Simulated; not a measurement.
# Te12Ga12B, r2SCAN: a self-consistent calculation at fixed positions

Program: an electronic-structure code (development build), plane waves with its own PAW datasets. The cell is a crystal's, with a point defect. It was generated, and needn't be a real material.

## Input

Lengths are in Å, energies in eV and positions fractional. Keys for the starting density, mixing and convergence are left out.

```yaml
crystal:
  lattice:
    - [-0.033006, 8.372242, 0.024482]
    - [8.940589, -2.128285, -0.027465]
    - [-2.652141, -0.01985, -10.324586]
  atoms:
    - { symbol: Te, position: [0.259964, 0.945066, 0.16614] }
    - { symbol: Te, position: [0.736941, 0.907842, 0.164819] }
    - { symbol: Te, position: [0.283528, 0.107037, 0.829236] }
    - { symbol: Te, position: [0.741704, 0.097772, 0.81553] }
    - { symbol: Te, position: [0.092615, 0.293646, 0.531254] }
    - { symbol: Te, position: [0.603392, 0.322257, 0.521827] }
    - { symbol: Te, position: [0.451064, 0.647247, 0.439292] }
    - { symbol: Te, position: [0.946244, 0.704072, 0.446528] }
    - { symbol: Ga, position: [0.367884, 0.57737, 0.197779] }
    - { symbol: Ga, position: [0.88216, 0.499733, 0.202815] }
    - { symbol: Ga, position: [0.105909, 0.478819, 0.79409] }
    - { symbol: Ga, position: [0.622186, 0.497455, 0.805784] }
    - { symbol: Ga, position: [0.227319, 0.871396, 0.416535] }
    - { symbol: Ga, position: [0.726139, 0.848565, 0.379865] }
    - { symbol: Ga, position: [0.287403, 0.089739, 0.59425] }
    - { symbol: Ga, position: [0.758128, 0.102527, 0.554565] }
    - { symbol: Te, position: [0.053063, 0.305883, 0.188647] }
    - { symbol: Te, position: [0.608454, 0.302414, 0.193628] }
    - { symbol: Te, position: [0.441795, 0.693566, 0.798727] }
    - { symbol: Te, position: [0.88427, 0.65319, 0.829359] }
    - { symbol: Ga, position: [0.411266, 0.741761, 0.075995] }
    - { symbol: Ga, position: [0.921891, 0.715165, 0.067952] }
    - { symbol: Ga, position: [0.079974, 0.230895, 0.905182] }
    - { symbol: Ga, position: [0.574829, 0.270454, 0.897065] }
    - { symbol: B, position: [0.610737, 0.799505, 0.652345] }
kpoints:
  mp_grid: { grid: [3, 2, 2], shift: [0.0, 0.0, 0.0] }
magnetization:
  spin_polarized: false
scf:
  occupations: { method: fermi_dirac, width: 0.0116 }
  lower_state_search: "off"
hamiltonian:
  pseudopotentials: { kind: paw }
  xc: r2scan
basis:
  ecutwfc: 500
```

## Result

- Free energy: -129575.7443 eV per cell, -5183.0298 eV per atom (its zero depends on the PAW datasets)
- Energy extrapolated to zero smearing: -129575.7430 eV per cell
- Valence electrons: 351
- k-points at the start of the run: 8
- Spin: not polarised

Electrons near each atom are the smooth valence density's integral over a sphere (radii in Å: Te 1.40, Ga 1.40, B 1.15). The spheres may overlap, only waves up to 11 Å⁻¹ are summed, and the values aren't ionic charges.

| Atom | Electrons |
|---|---|
| Te 1 | 14.09 |
| Te 2 | 14.18 |
| Te 3 | 14.38 |
| Te 4 | 14.17 |
| Te 5 | 14.01 |
| Te 6 | 14.03 |
| Te 7 | 14.10 |
| Te 8 | 14.15 |
| Ga 9 | 11.98 |
| Ga 10 | 12.06 |
| Ga 11 | 11.76 |
| Ga 12 | 12.24 |
| Ga 13 | 11.92 |
| Ga 14 | 12.04 |
| Ga 15 | 11.95 |
| Ga 16 | 11.83 |
| Te 17 | 14.08 |
| Te 18 | 14.07 |
| Te 19 | 14.12 |
| Te 20 | 14.35 |
| Ga 21 | 12.14 |
| Ga 22 | 11.99 |
| Ga 23 | 12.02 |
| Ga 24 | 12.18 |
| B 25 | 2.20 |

Long-wave Fourier components of the smooth valence density, as the integral over the cell of the density times exp(-iG·r), in electrons:

| h k l | d, Å | Re | Im |
|---|---|---|---|
| 0 0 1 | 10.331 | 7.57 | -2.92 |
| 0 1 0 | 8.656 | -11.6 | 2.96 |
| 1 0 0 | 8.121 | -8.28 | 11.7 |
| 0 1 -1 | 7.625 | -49.0 | 1.69 |
| 1 -1 0 | 6.806 | -3.93 | -1.47 |
| 1 0 -1 | 6.591 | 0.58 | 8.76 |
| 1 0 1 | 6.196 | 3.38 | -7.24 |
| 1 -1 1 | 6.091 | 0.37 | 5.32 |
| 0 1 1 | 5.952 | 24.7 | 0.05 |
| 1 -1 -1 | 5.349 | -10.6 | -9.97 |
| 1 1 0 | 5.312 | -5.70 | -18.5 |
| 0 0 2 | 5.165 | -18.1 | 11.9 |
| 1 1 -1 | 5.145 | -10.1 | 2.96 |
| 0 1 -2 | 5.013 | 34.9 | 12.8 |

This state isn't known to be the ground state.
